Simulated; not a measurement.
# N2Sb2S2, r2SCAN: a self-consistent calculation at fixed positions

Program: an electronic-structure code (development build), plane waves with its own PAW datasets. The cell is a known structure type with other elements put in, then strained and with its atoms displaced. It was generated, and needn't be a real material.

## Input

Lengths are in Å, energies in eV and positions fractional. Keys for the starting density, mixing and convergence are left out.

```yaml
crystal:
  lattice:
    - [4.752809, -0.065765, -0.038798]
    - [-0.078977, 5.466012, 0.044294]
    - [-0.028727, 0.027309, 3.384301]
  atoms:
    - { symbol: "N", position: [0.262011, 0.985689, 0.005816] }
    - { symbol: "N", position: [0.75931, 0.510599, 0.504079] }
    - { symbol: Sb, position: [0.043933, 0.371897, 0.016065] }
    - { symbol: Sb, position: [0.997641, 0.907581, 0.479355] }
    - { symbol: S, position: [0.459301, 0.640617, 0.937701] }
    - { symbol: S, position: [0.528945, 0.179574, 0.492649] }
kpoints:
  mp_grid: { grid: [4, 4, 5], shift: [0.5, 0.0, 0.0] }
magnetization:
  spin_polarized: false
scf:
  occupations: { method: gaussian, width: 0.087 }
  lower_state_search: "off"
hamiltonian:
  pseudopotentials: { kind: paw }
  xc: r2scan
basis:
  ecutwfc: 500
```

## Result

- Free energy: -15570.7423 eV per cell, -2595.1237 eV per atom (its zero depends on the PAW datasets)
- Energy extrapolated to zero smearing: -15570.7392 eV per cell
- Valence electrons: 52
- k-points at the start of the run: 40
- Spin: not polarised

Electrons near each atom are the smooth valence density's integral over a sphere (radii in Å: N 1.02, Sb 1.40, S 1.32). The spheres may overlap, only waves up to 11 Å⁻¹ are summed, and the values aren't ionic charges.

| Atom | Electrons |
|---|---|
| N 1 | 4.79 |
| N 2 | 4.67 |
| Sb 3 | 13.17 |
| Sb 4 | 13.23 |
| S 5 | 5.32 |
| S 6 | 5.33 |

Long-wave Fourier components of the smooth valence density, as its integral over the cell times exp(-iG·r), in electrons:

| h k l | d, Å | Re | Im |
|---|---|---|---|
| 0 1 0 | 5.464 | 0.81 | -2.08 |
| 1 0 0 | 4.751 | 14.4 | -3.30 |
| 1 -1 0 | 3.636 | 2.62 | -3.63 |
| 1 1 0 | 3.536 | 1.01 | -5.55 |
| 0 0 1 | 3.384 | -0.22 | -1.24 |
| 0 1 1 | 2.897 | -9.79 | -8.02 |
| 0 1 -1 | 2.857 | -7.95 | -5.79 |
| 1 0 -1 | 2.778 | -0.41 | -7.02 |
| 1 0 1 | 2.735 | -0.65 | -11.9 |
| 0 2 0 | 2.732 | 7.15 | 11.8 |
| 1 -1 -1 | 2.506 | -8.00 | 13.6 |
| 1 -1 1 | 2.449 | -8.99 | 12.8 |
| 1 1 -1 | 2.447 | -10.7 | -10.7 |
| 1 1 1 | 2.442 | -9.67 | -9.94 |

This state isn't known to be the ground state.
